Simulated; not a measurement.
# Mo5CdNaSe8, PBE: a self-consistent calculation at fixed positions

Program: an electronic-structure code (development build), plane waves with its own PAW datasets. The cell is a crystal's, with a point defect. It was generated, and needn't be a real material.

## Input

Lengths are in Å, energies in eV and positions fractional. Keys for the starting density, mixing and convergence are left out.

```yaml
crystal:
  lattice:
    - [4.905331, 2.850938, 3.98544]
    - [-4.830384, 2.738949, 3.972829]
    - [-0.059512, -5.626015, 4.004697]
  atoms:
    - { symbol: Mo, position: [0.448057, 0.560429, 0.244305] }
    - { symbol: Mo, position: [0.217881, 0.448366, 0.569978] }
    - { symbol: Mo, position: [0.550191, 0.236065, 0.397985] }
    - { symbol: Cd, position: [0.617032, 0.454776, 0.790148] }
    - { symbol: Mo, position: [0.730573, 0.581981, 0.462021] }
    - { symbol: Mo, position: [0.42984, 0.763623, 0.588174] }
    - { symbol: Na, position: [0.996042, 0.973799, 0.010953] }
    - { symbol: Se, position: [0.767133, 0.38728, 0.1009] }
    - { symbol: Se, position: [0.129205, 0.768814, 0.333241] }
    - { symbol: Se, position: [0.355811, 0.089908, 0.779561] }
    - { symbol: Se, position: [0.26347, 0.622866, 0.894185] }
    - { symbol: Se, position: [0.903902, 0.27584, 0.617355] }
    - { symbol: Se, position: [0.654784, 0.879249, 0.258118] }
    - { symbol: Se, position: [0.241172, 0.219323, 0.300875] }
    - { symbol: Se, position: [0.812216, 0.758732, 0.750855] }
kpoints:
  mp_grid: { grid: [3, 3, 3], shift: [0.5, 0.0, 0.5] }
magnetization:
  spin_polarized: false
scf:
  occupations: { method: fermi_dirac }
  lower_state_search: "off"
hamiltonian:
  pseudopotentials: { kind: paw }
  xc: pbe
basis:
  ecutwfc: 420
```

## Result

- Free energy: -78276.1727 eV per cell, -5218.4115 eV per atom (its zero depends on the PAW datasets)
- Energy extrapolated to zero smearing: -78276.0495 eV per cell
- Valence electrons: 227
- k-points at the start of the run: 14
- Spin: not polarised

Electrons near each atom are the smooth valence density's integral over a sphere (radii in Å: Mo 1.40, Cd 1.40, Na 1.40, Se 1.40). The spheres may overlap, only waves up to 11 Å⁻¹ are summed, and the values aren't ionic charges.

| Atom | Electrons |
|---|---|
| Mo 1 | 12.86 |
| Mo 2 | 12.69 |
| Mo 3 | 12.78 |
| Cd 4 | 19.13 |
| Mo 5 | 13.04 |
| Mo 6 | 12.70 |
| Na 7 | 8.32 |
| Se 8 | 15.09 |
| Se 9 | 14.97 |
| Se 10 | 14.89 |
| Se 11 | 15.09 |
| Se 12 | 15.13 |
| Se 13 | 15.12 |
| Se 14 | 15.34 |
| Se 15 | 15.16 |

Long-wave Fourier components of the smooth valence density, as its integral over the cell times exp(-iG·r), in electrons:

| h k l | d, Å | Re | Im |
|---|---|---|---|
| 1 0 0 | 6.933 | -27.3 | 4.41 |
| 0 0 1 | 6.905 | -27.6 | 4.36 |
| 0 1 0 | 6.827 | -36.6 | 6.26 |
| 1 0 -1 | 4.912 | 10.2 | 2.81 |
| 0 1 1 | 4.896 | 5.12 | -7.71 |
| 1 0 1 | 4.874 | 2.25 | 6.22 |
| 1 -1 0 | 4.867 | 13.5 | -12.8 |
| 1 1 0 | 4.862 | 13.4 | -12.4 |
| 0 1 -1 | 4.815 | 6.84 | 14.7 |
| 1 -1 -1 | 4.011 | -2.76 | -6.19 |
| 1 1 1 | 3.988 | 32.9 | 3.88 |
| 1 1 -1 | 3.963 | 8.15 | 3.95 |
| 1 -1 1 | 3.946 | 7.39 | -11.6 |
| 2 0 0 | 3.467 | -35.3 | -1.61 |

This state isn't known to be the ground state.
